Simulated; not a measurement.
# LiVO2, r2SCAN: a self-consistent calculation at fixed positions

Program: an electronic-structure code (development build), plane waves with its own PAW datasets. The cell is a known structure type with other elements put in, then strained and with its atoms displaced. It was generated, and needn't be a real material.

## Input

Lengths are in Å, energies in eV and positions fractional. Keys for the starting density, mixing and convergence are left out.

```yaml
crystal:
  lattice:
    - [1.316872, 2.30301, -0.011874]
    - [-1.30447, 2.29585, -0.008337]
    - [-0.010663, -1.55449, 5.143881]
  atoms:
    - { symbol: Li, position: [0.995353, 0.98372, 0.988958] }
    - { symbol: V, position: [0.513341, 0.510525, 0.498189] }
    - { symbol: O, position: [0.232354, 0.229486, 0.691287] }
    - { symbol: O, position: [0.790052, 0.769432, 0.300479] }
kpoints:
  mp_grid: { grid: [8, 8, 4], shift: [0.5, 0.0, 0.5] }
magnetization:
  spin_polarized: false
scf:
  occupations: { method: cold, width: 0.2004 }
  lower_state_search: "off"
hamiltonian:
  pseudopotentials: { kind: paw }
  xc: r2scan
basis:
  ecutwfc: 500
```

## Result

- Free energy: -4261.7341 eV per cell, -1065.4335 eV per atom (its zero depends on the PAW datasets)
- Energy extrapolated to zero smearing: -4261.7368 eV per cell
- Valence electrons: 28
- k-points at the start of the run: 128
- Spin: not polarised

Electrons near each atom are the smooth valence density's integral over a sphere (radii in Å: Li 1.40, V 1.40, O 0.95). The spheres may overlap, only waves up to 11 Å⁻¹ are summed, and the values aren't ionic charges.

| Atom | Electrons |
|---|---|
| Li 1 | 3.16 |
| V 2 | 15.19 |
| O 3 | 6.03 |
| O 4 | 6.00 |

Long-wave Fourier components of the smooth valence density, as its integral over the cell times exp(-iG·r), in electrons:

| h k l | d, Å | Re | Im |
|---|---|---|---|
| 0 0 1 | 5.137 | -12.2 | -0.06 |
| 0 0 2 | 2.568 | 2.73 | 0.07 |
| 1 1 -1 | 2.277 | -4.70 | 1.15 |
| 1 0 0 | 2.256 | -3.67 | 0.51 |
| 0 1 0 | 2.247 | -4.06 | 0.60 |
| 1 1 0 | 2.198 | 1.27 | -0.30 |
| 1 0 -1 | 2.192 | 1.12 | -0.01 |
| 0 1 -1 | 2.180 | 1.18 | -0.29 |
| 1 1 -2 | 1.982 | 12.7 | -1.66 |
| 1 0 1 | 1.958 | 12.3 | -0.49 |
| 0 1 1 | 1.955 | 12.4 | 0.10 |
| 1 0 -2 | 1.840 | -1.13 | 0.08 |
| 1 1 1 | 1.835 | -0.43 | 0.86 |
| 0 1 -2 | 1.831 | -0.84 | 0.28 |

This state isn't known to be the ground state.
